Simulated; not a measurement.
# V2Na2F4O4, r2SCAN: a self-consistent calculation at fixed positions

Program: an electronic-structure code (development build), plane waves with its own PAW datasets. The cell is strained, with displaced atoms. It was generated, and needn't be a real material.

## Input

Lengths are in Å, energies in eV and positions fractional. Keys for the starting density, mixing and convergence are left out.

```yaml
crystal:
  lattice:
    - [6.48378818, -0.07850786, 0.00626703]
    - [-0.04468378, 3.72916717, -0.01263777]
    - [-2.54329573, 0.00735703, 6.87961503]
  atoms:
    - { symbol: V, position: [0.37573303, 0.22680199, 0.2776902] }
    - { symbol: V, position: [0.66271932, 0.77266721, 0.72343794] }
    - { symbol: Na, position: [0.1376808, 0.25530584, 0.6946128] }
    - { symbol: Na, position: [0.86566598, 0.74200114, 0.28772826] }
    - { symbol: F, position: [0.11314459, 0.27037716, 0.3796516] }
    - { symbol: F, position: [0.88143437, 0.7676124, 0.59845247] }
    - { symbol: F, position: [0.62733604, 0.24451625, 0.2501842] }
    - { symbol: F, position: [0.37809228, 0.72629435, 0.74354914] }
    - { symbol: O, position: [0.60132345, 0.24753848, 0.65605783] }
    - { symbol: O, position: [0.41545127, 0.72448697, 0.36233004] }
    - { symbol: O, position: [0.21097901, 0.29301054, 0.05581186] }
    - { symbol: O, position: [0.78745632, 0.73564617, 0.94624246] }
kpoints:
  mp_grid: { grid: [3, 5, 3], shift: [0.0, 0.0, 0.5] }
magnetization:
  spin_polarized: false
scf:
  occupations: { method: cold, width: 0.1858 }
  lower_state_search: "off"
hamiltonian:
  pseudopotentials: { kind: paw }
  xc: r2scan
basis:
  ecutwfc: 500
```

## Result

- Free energy: -14335.1162 eV per cell, -1194.5930 eV per atom (its zero depends on the PAW datasets)
- Energy extrapolated to zero smearing: -14335.1162 eV per cell
- Valence electrons: 96
- k-points at the start of the run: 23
- Spin: not polarised

Electrons near each atom are the smooth valence density's integral over a sphere (radii in Å: V 1.40, Na 1.40, F 0.96, O 0.95). The spheres may overlap, only waves up to 11 Å⁻¹ are summed, and the values aren't ionic charges.

| Atom | Electrons |
|---|---|
| V 1 | 13.90 |
| V 2 | 13.98 |
| Na 3 | 8.29 |
| Na 4 | 8.31 |
| F 5 | 6.72 |
| F 6 | 6.74 |
| F 7 | 6.80 |
| F 8 | 6.73 |
| O 9 | 5.66 |
| O 10 | 5.64 |
| O 11 | 5.65 |
| O 12 | 5.76 |

Long-wave Fourier components of the smooth valence density, as its integral over the cell times exp(-iG·r), in electrons:

| h k l | d, Å | Re | Im |
|---|---|---|---|
| 0 0 1 | 6.882 | -15.5 | -0.61 |
| 1 0 0 | 6.082 | -9.34 | 2.28 |
| 1 0 -1 | 5.624 | 10.1 | -0.59 |
| 1 0 1 | 3.932 | -8.66 | 0.73 |
| 0 1 0 | 3.728 | -1.27 | 0.07 |
| 1 0 -2 | 3.571 | 11.6 | -0.23 |
| 0 0 2 | 3.441 | -32.7 | -1.07 |
| 0 1 -1 | 3.288 | 16.4 | -1.06 |
| 0 1 1 | 3.269 | -19.0 | 0.71 |
| 2 0 -1 | 3.224 | -25.4 | 4.24 |
| 1 -1 0 | 3.215 | 25.2 | 1.79 |
| 1 1 0 | 3.144 | -27.5 | 4.09 |
| 1 -1 -1 | 3.133 | 16.2 | -2.50 |
| 1 1 -1 | 3.083 | -13.2 | -0.49 |

This state isn't known to be the ground state.
